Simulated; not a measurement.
# ZnAl2Se3Cl, PBE: a self-consistent calculation at fixed positions

Program: an electronic-structure code (development build), plane waves with its own PAW datasets. The cell is a crystal's, with a point defect. It was generated, and needn't be a real material.

## Input

Lengths are in Å, energies in eV and positions fractional. Keys for the starting density, mixing and convergence are left out.

```yaml
crystal:
  lattice:
    - [0.02859, 5.444625, 0.005447]
    - [5.481216, 0.02859, 0.036683]
    - [2.718573, 2.731213, -5.398387]
  atoms:
    - { symbol: Zn, position: [0.035254, 0.979708, 0.98484] }
    - { symbol: Al, position: [0.72103, 0.291936, 0.472703] }
    - { symbol: Se, position: [0.373683, 0.381921, 0.702361] }
    - { symbol: Se, position: [0.587313, 0.068141, 0.280516] }
    - { symbol: Cl, position: [0.843921, 0.871898, 0.762309] }
    - { symbol: Se, position: [0.147796, 0.629884, 0.23816] }
    - { symbol: Al, position: [0.528312, 0.522023, 0.965234] }
kpoints:
  mp_grid: { grid: [4, 4, 4], shift: [0.0, 0.5, 0.5] }
magnetization:
  spin_polarized: false
scf:
  occupations: { method: fermi_dirac }
  lower_state_search: "off"
hamiltonian:
  pseudopotentials: { kind: paw }
  xc: pbe
basis:
  ecutwfc: 420
```

## Result

- Free energy: -21883.8596 eV per cell, -3126.2657 eV per atom (its zero depends on the PAW datasets)
- Energy extrapolated to zero smearing: -21883.8081 eV per cell
- Valence electrons: 73
- k-points at the start of the run: 32
- Spin: not polarised

Electrons near each atom are the smooth valence density's integral over a sphere (radii in Å: Zn 1.40, Al 1.40, Se 1.40, Cl 1.28). The spheres may overlap, only waves up to 11 Å⁻¹ are summed, and the values aren't ionic charges.

| Atom | Electrons |
|---|---|
| Zn 1 | 11.48 |
| Al 2 | 2.47 |
| Se 3 | 15.30 |
| Se 4 | 15.06 |
| Cl 5 | 6.34 |
| Se 6 | 15.23 |
| Al 7 | 2.29 |

Long-wave Fourier components of the smooth valence density, as its integral over the cell times exp(-iG·r), in electrons:

| h k l | d, Å | Re | Im |
|---|---|---|---|
| 0 0 1 | 5.419 | 5.07 | -7.74 |
| 0 1 0 | 4.917 | 4.92 | -1.10 |
| 1 0 0 | 4.869 | -1.90 | -9.63 |
| 0 1 1 | 4.865 | 18.1 | -0.40 |
| 1 0 1 | 4.861 | 16.0 | -4.60 |
| 1 1 1 | 3.883 | 16.8 | -0.46 |
| 1 -1 0 | 3.842 | 1.00 | 0.55 |
| 1 1 0 | 3.173 | 5.00 | 34.5 |
| 1 -1 1 | 3.147 | 9.01 | 34.5 |
| 1 1 2 | 3.140 | 18.0 | -34.4 |
| 1 -1 -1 | 3.123 | 5.56 | -40.2 |
| 0 1 -1 | 3.035 | 0.28 | 12.3 |
| 1 0 -1 | 3.013 | 10.9 | 0.81 |
| 1 0 2 | 3.008 | 6.02 | 7.03 |

This state isn't known to be the ground state.
